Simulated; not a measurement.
# GaAg2, a composed functional: a self-consistent calculation at fixed positions

Program: an electronic-structure code (development build), plane waves with its own PAW datasets. The cell is a crystal's, with a point defect. It was generated, and needn't be a real material.

## Input

Lengths are in Å, energies in eV and positions fractional. Keys for the starting density, mixing and convergence are left out.

```yaml
crystal:
  lattice:
    - [3.265199, 0.026704, -3.244053]
    - [0.005514, 3.180792, -0.02119]
    - [3.275829, -0.015675, 3.254683]
  atoms:
    - { symbol: Ga, position: [0.013159, 0.446696, 0.508999] }
    - { symbol: Ag, position: [0.99455, 0.947719, 0.006602] }
    - { symbol: Ag, position: [0.468011, 0.109635, 0.505489] }
kpoints:
  mp_grid: { grid: [4, 6, 4], shift: [0.5, 0.0, 0.0] }
magnetization:
  spin_polarized: false
scf:
  occupations: { method: fermi_dirac, width: 0.1065 }
  lower_state_search: "off"
hamiltonian:
  pseudopotentials: { kind: paw }
  xc: { exchange: r2scan, correlation: pbe }
basis:
  ecutwfc: 500
```

## Result

- Free energy: -18995.6442 eV per cell, -6331.8814 eV per atom (its zero depends on the PAW datasets)
- Energy extrapolated to zero smearing: -18995.6224 eV per cell
- Valence electrons: 51
- k-points at the start of the run: 48
- Spin: not polarised

Electrons near each atom are the smooth valence density's integral over a sphere (radii in Å: Ga 1.40, Ag 1.40). The spheres may overlap, only waves up to 11 Å⁻¹ are summed, and the values aren't ionic charges.

| Atom | Electrons |
|---|---|
| Ga 1 | 12.02 |
| Ag 2 | 17.95 |
| Ag 3 | 18.02 |

Long-wave Fourier components of the smooth valence density, as its integral over the cell times exp(-iG·r), in electrons:

| h k l | d, Å | Re | Im |
|---|---|---|---|
| 0 0 1 | 4.618 | -10.8 | 0.50 |
| 1 0 0 | 4.602 | 11.1 | -3.52 |
| 1 0 1 | 3.271 | 17.2 | 3.46 |
| 1 0 -1 | 3.249 | 16.8 | 4.39 |
| 0 1 0 | 3.181 | 13.7 | -7.23 |
| 1 1 0 | 2.631 | -7.49 | 7.22 |
| 0 1 -1 | 2.628 | 9.30 | 14.2 |
| 0 1 1 | 2.611 | 10.4 | 13.0 |
| 1 -1 0 | 2.602 | -3.84 | -8.64 |
| 0 0 2 | 2.309 | 27.5 | -2.38 |
| 2 0 0 | 2.301 | 26.6 | 3.32 |
| 1 1 -1 | 2.288 | 25.3 | 1.89 |
| 1 1 1 | 2.284 | 25.4 | -0.32 |
| 1 -1 1 | 2.276 | 22.5 | 0.71 |

This state isn't known to be the ground state.
